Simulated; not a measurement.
# Cm2Si4, PBE +U: a self-consistent calculation at fixed positions

Program: an electronic-structure code (development build), plane waves with its own PAW datasets. The cell is strained, with displaced atoms. It was generated, and needn't be a real material.

## Input

Lengths are in Å, energies in eV and positions fractional. Keys for the starting density, mixing and convergence are left out.

```yaml
crystal:
  lattice:
    - [0.004133, 3.913408, -0.013212]
    - [3.973061, 0.004133, -0.039331]
    - [2.056679, 1.98164, -6.712556]
  atoms:
    - { symbol: Cm, position: [0.002077, 0.926045, 0.010871], spin: 7, spin_axis: [0.28193, 0.27165, -0.92017] }
    - { symbol: Cm, position: [0.717544, 0.250779, 0.488913], spin: -7, spin_axis: [0.28193, 0.27165, -0.92017] }
    - { symbol: Si, position: [0.385024, 0.435691, 0.178156] }
    - { symbol: Si, position: [0.201481, 0.686781, 0.663902] }
    - { symbol: Si, position: [0.353281, 0.820611, 0.324661] }
    - { symbol: Si, position: [0.572658, 0.56962, 0.874322] }
kpoints:
  mp_grid: { grid: [5, 5, 3], shift: [0.0, 0.0, 0.0] }
magnetization:
  noncollinear: true
  spin_orbit: false
scf:
  occupations: { method: fermi_dirac }
hamiltonian:
  pseudopotentials: { kind: paw }
  xc: pbe
  hubbard:
    projectors: all-electron-ortho-atomic
    sites: [{ species: Cm, l: f, u_eff: 5.82 }]
basis:
  ecutwfc: 420
```

## Result

- Free energy: -34931.3338 eV per cell, -5821.8890 eV per atom (its zero depends on the PAW datasets)
- Energy extrapolated to zero smearing: -34931.2897 eV per cell
- Valence electrons: 52
- k-points at the start of the run: 75
- Spin: spinor wavefunctions
- Total spin moment of the cell: about (0.0, 0.0, 0.0) μB

Electrons near each atom are the smooth valence density's integral over a sphere (radii in Å: Cm 1.40, Si 1.40). The spheres may overlap, only waves up to 11 Å⁻¹ are summed, and the values aren't ionic charges. The spin moments are the program's own, under a smooth weight round each atom that overlaps its neighbours', so an atom can show some of a neighbour's spin and they needn't add up to the total.

| Atom | Electrons | Spin moment (x, y, z), μB |
|---|---|---|
| Cm 1 | 15.64 | 1.76, 1.70, -5.75 |
| Cm 2 | 15.55 | -1.76, -1.70, 5.76 |
| Si 3 | 4.33 | 0.00, 0.00, -0.01 |
| Si 4 | 3.74 | 0.00, 0.00, -0.01 |
| Si 5 | 4.06 | 0.00, 0.00, -0.01 |
| Si 6 | 3.96 | 0.00, 0.00, -0.01 |

Eigenvalues of the Hubbard occupation matrices (spin and orbital together):

- Cm 1 5f: 0.01 0.01 0.01 0.01 0.02 0.02 0.02 0.99 0.99 0.99 0.99 0.99 1.00 1.00
- Cm 2 5f: 0.01 0.01 0.01 0.01 0.01 0.02 0.02 0.99 0.99 0.99 0.99 1.00 1.00 1.00

Long-wave Fourier components of the smooth valence density, as its integral over the cell times exp(-iG·r), in electrons:

| h k l | d, Å | Re | Im |
|---|---|---|---|
| 0 0 1 | 6.685 | 0.57 | -2.87 |
| 0 1 1 | 3.829 | 7.08 | 14.1 |
| 0 1 0 | 3.787 | 7.15 | -3.03 |
| 1 0 1 | 3.763 | 11.8 | -9.10 |
| 1 0 0 | 3.749 | 5.70 | 7.65 |
| 0 0 2 | 3.343 | 18.6 | 0.23 |
| 0 1 2 | 2.995 | 10.1 | -6.57 |
| 1 0 2 | 2.950 | 5.51 | 7.70 |
| 0 1 -1 | 2.936 | 8.22 | 13.7 |
| 1 0 -1 | 2.931 | 10.4 | -8.66 |
| 1 1 1 | 2.791 | -0.21 | 1.14 |
| 1 -1 0 | 2.785 | -0.79 | -5.27 |
| 1 1 2 | 2.593 | 16.4 | 4.90 |
| 1 -1 -1 | 2.579 | 16.2 | -1.98 |

This state isn't known to be the ground state. An open f shell has many self-consistent states, and a run often ends in a higher one.
